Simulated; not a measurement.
# Tb3In3Rh3, PBE +U: a self-consistent calculation at fixed positions

Program: an electronic-structure code (development build), plane waves with its own PAW datasets. The cell is a slab in vacuum. It was generated, and needn't be a real material.

## Input

Lengths are in Å, energies in eV and positions fractional. Keys for the starting density, mixing and convergence are left out.

```yaml
crystal:
  lattice:
    - [3.973743, 0.0, 0.0]
    - [-0.170128, 7.369991, 0.0]
    - [0.0, 0.0, 21.89132621]
  atoms:
    - { symbol: Tb, position: [0.459665, 0.757565, 0.56890974] }
    - { symbol: Tb, position: [0.480638, 0.259545, 0.51351428] }
    - { symbol: Tb, position: [0.525131, 0.644493, 0.39444692] }
    - { symbol: In, position: [0.945796, 0.922773, 0.46901898] }
    - { symbol: In, position: [0.018644, 0.427897, 0.61171836] }
    - { symbol: In, position: [0.958445, 0.315439, 0.39407475] }
    - { symbol: Rh, position: [0.493463, 0.088594, 0.38828164] }
    - { symbol: Rh, position: [0.015577, 0.574855, 0.49275828] }
    - { symbol: Rh, position: [0.998035, 0.09235, 0.58883465] }
kpoints:
  mp_grid: { grid: [5, 3, 1], shift: [0.5, 0.0, 0.0] }
magnetization:
  spin_polarized: false
scf:
  occupations: { method: fermi_dirac, width: 0.0272 }
hamiltonian:
  pseudopotentials: { kind: paw }
  xc: pbe
  hubbard:
    projectors: all-electron-ortho-atomic
    sites:
      - { species: Rh, l: d, u_eff: 2.16 }
      - { species: Tb, l: f, u_eff: 4.16 }
efield:
  axis: 3
  dipole_correction: true
  amplitude: -0.184
basis:
  ecutwfc: 420
```

## Result

- Free energy: -65810.7405 eV per cell, -7312.3045 eV per atom (its zero depends on the PAW datasets)
- Energy extrapolated to zero smearing: -65810.7157 eV per cell
- Valence electrons: 147
- k-points at the start of the run: 8
- Spin: not polarised

Electrons near each atom are the smooth valence density's integral over a sphere (radii in Å: Tb 1.40, In 1.40, Rh 1.40). The spheres may overlap, only waves up to 11 Å⁻¹ are summed, and the values aren't ionic charges.

| Atom | Electrons |
|---|---|
| Tb 1 | 16.79 |
| Tb 2 | 16.82 |
| Tb 3 | 16.79 |
| In 4 | 11.59 |
| In 5 | 11.55 |
| In 6 | 11.65 |
| Rh 7 | 16.23 |
| Rh 8 | 16.41 |
| Rh 9 | 16.27 |

Eigenvalues of the Hubbard occupation matrices (for one spin):

- Tb 1 4f: 0.01 0.01 0.20 1.00 1.00 1.00 1.00
- Tb 2 4f: 0.02 0.04 0.10 1.00 1.00 1.00 1.00
- Tb 3 4f: 0.01 0.01 0.23 1.00 1.00 1.00 1.00
- Rh 7 4d: 0.83 0.84 0.86 0.89 0.92
- Rh 8 4d: 0.83 0.84 0.86 0.87 0.89
- Rh 9 4d: 0.81 0.86 0.86 0.88 0.90

Long-wave Fourier components of the smooth valence density, as the integral over the cell of the density times exp(-iG·r), in electrons:

| h k l | d, Å | Re | Im |
|---|---|---|---|
| 0 0 1 | 21.891 | -127 | -6.86 |
| 0 0 2 | 10.946 | 76.7 | 8.15 |
| 0 1 0 | 7.370 | -2.99 | -6.96 |
| 0 0 3 | 7.297 | -19.3 | -2.02 |
| 0 1 1 | 6.985 | 2.49 | 4.24 |
| 0 1 -1 | 6.985 | 2.91 | 4.71 |
| 0 1 2 | 6.113 | -2.19 | 0.42 |
| 0 1 -2 | 6.113 | -2.44 | 2.03 |
| 0 0 4 | 5.473 | -22.0 | -8.45 |
| 0 1 3 | 5.185 | 3.20 | -3.10 |
| 0 1 -3 | 5.185 | 2.50 | -9.20 |
| 0 1 4 | 4.394 | -6.09 | 1.84 |
| 0 1 -4 | 4.394 | -3.79 | 11.7 |
| 0 0 5 | 4.378 | 34.8 | 17.3 |

This state isn't known to be the ground state. Spin polarisation was switched off, and a magnetic state may lie much lower.
